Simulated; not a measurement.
# VK3O8C, PBE: a self-consistent calculation at fixed positions

Program: an electronic-structure code (development build), plane waves with its own PAW datasets. The cell is strained, with displaced atoms. It was generated, and needn't be a real material.

## Input

Lengths are in Å, energies in eV and positions fractional. Keys for the starting density, mixing and convergence are left out.

```yaml
crystal:
  lattice:
    - [4.46470388, 4.60937609, 0.01475089]
    - [4.52919639, -4.67180834, -0.01145212]
    - [3.03771475, -0.03435442, -4.65512036]
  atoms:
    - { symbol: V, position: [0.41091699, 0.42084375, 0.78245092] }
    - { symbol: K, position: [0.00665163, 0.00934315, 0.7063226] }
    - { symbol: K, position: [0.76188729, 0.33047116, 0.15654641] }
    - { symbol: K, position: [0.33088635, 0.76191407, 0.14771544] }
    - { symbol: O, position: [0.31202783, 0.31037576, 0.14970743] }
    - { symbol: O, position: [0.68239188, 0.65183618, 0.73187389] }
    - { symbol: O, position: [0.6645956, 0.64654058, 0.31917366] }
    - { symbol: O, position: [0.93832232, 0.93598425, 0.31057714] }
    - { symbol: O, position: [0.44873071, 0.16838059, 0.69028069] }
    - { symbol: O, position: [0.17400451, 0.44082947, 0.68821519] }
    - { symbol: O, position: [0.64465439, 0.23301674, 0.72165748] }
    - { symbol: O, position: [0.23395397, 0.65751347, 0.7444327] }
    - { symbol: C, position: [0.76957594, 0.75152703, 0.45529917] }
kpoints:
  mp_grid: { grid: [3, 3, 4], shift: [0.5, 0.0, 0.0] }
magnetization:
  spin_polarized: false
scf:
  occupations: { method: fermi_dirac, width: 0.1109 }
  lower_state_search: "off"
hamiltonian:
  pseudopotentials: { kind: paw }
  xc: pbe
basis:
  ecutwfc: 420
```

## Result

- Free energy: -12316.8163 eV per cell, -947.4474 eV per atom (its zero depends on the PAW datasets)
- Energy extrapolated to zero smearing: -12316.8156 eV per cell
- Valence electrons: 92
- k-points at the start of the run: 19
- Spin: not polarised

Electrons near each atom are the smooth valence density's integral over a sphere (radii in Å: V 1.40, K 1.40, O 0.95, C 1.06). The spheres may overlap, only waves up to 11 Å⁻¹ are summed, and the values aren't ionic charges.

| Atom | Electrons |
|---|---|
| V 1 | 14.00 |
| K 2 | 7.85 |
| K 3 | 7.88 |
| K 4 | 7.86 |
| O 5 | 5.61 |
| O 6 | 5.94 |
| O 7 | 5.69 |
| O 8 | 5.84 |
| O 9 | 5.76 |
| O 10 | 5.59 |
| O 11 | 5.75 |
| O 12 | 5.53 |
| C 13 | 5.19 |

Long-wave Fourier components of the smooth valence density, as its integral over the cell times exp(-iG·r), in electrons:

| h k l | d, Å | Re | Im |
|---|---|---|---|
| 0 1 0 | 5.874 | -13.9 | -3.36 |
| 1 0 0 | 5.825 | -12.4 | -3.07 |
| 0 1 1 | 4.783 | 5.18 | -13.5 |
| 1 0 1 | 4.729 | 5.79 | -15.7 |
| 0 0 1 | 4.656 | -1.40 | 16.0 |
| 1 -1 0 | 4.640 | 18.3 | -1.63 |
| 1 1 1 | 4.290 | -12.7 | -0.30 |
| 1 1 0 | 3.767 | 13.8 | 12.4 |
| 1 -1 -1 | 3.296 | -7.46 | -3.09 |
| 1 -1 1 | 3.277 | -7.82 | 5.14 |
| 0 2 1 | 3.174 | 4.60 | 18.9 |
| 2 0 1 | 3.127 | 3.60 | 17.9 |
| 1 0 -1 | 3.065 | -13.8 | 0.50 |
| 0 1 -1 | 3.064 | -13.0 | 2.29 |

This state isn't known to be the ground state.
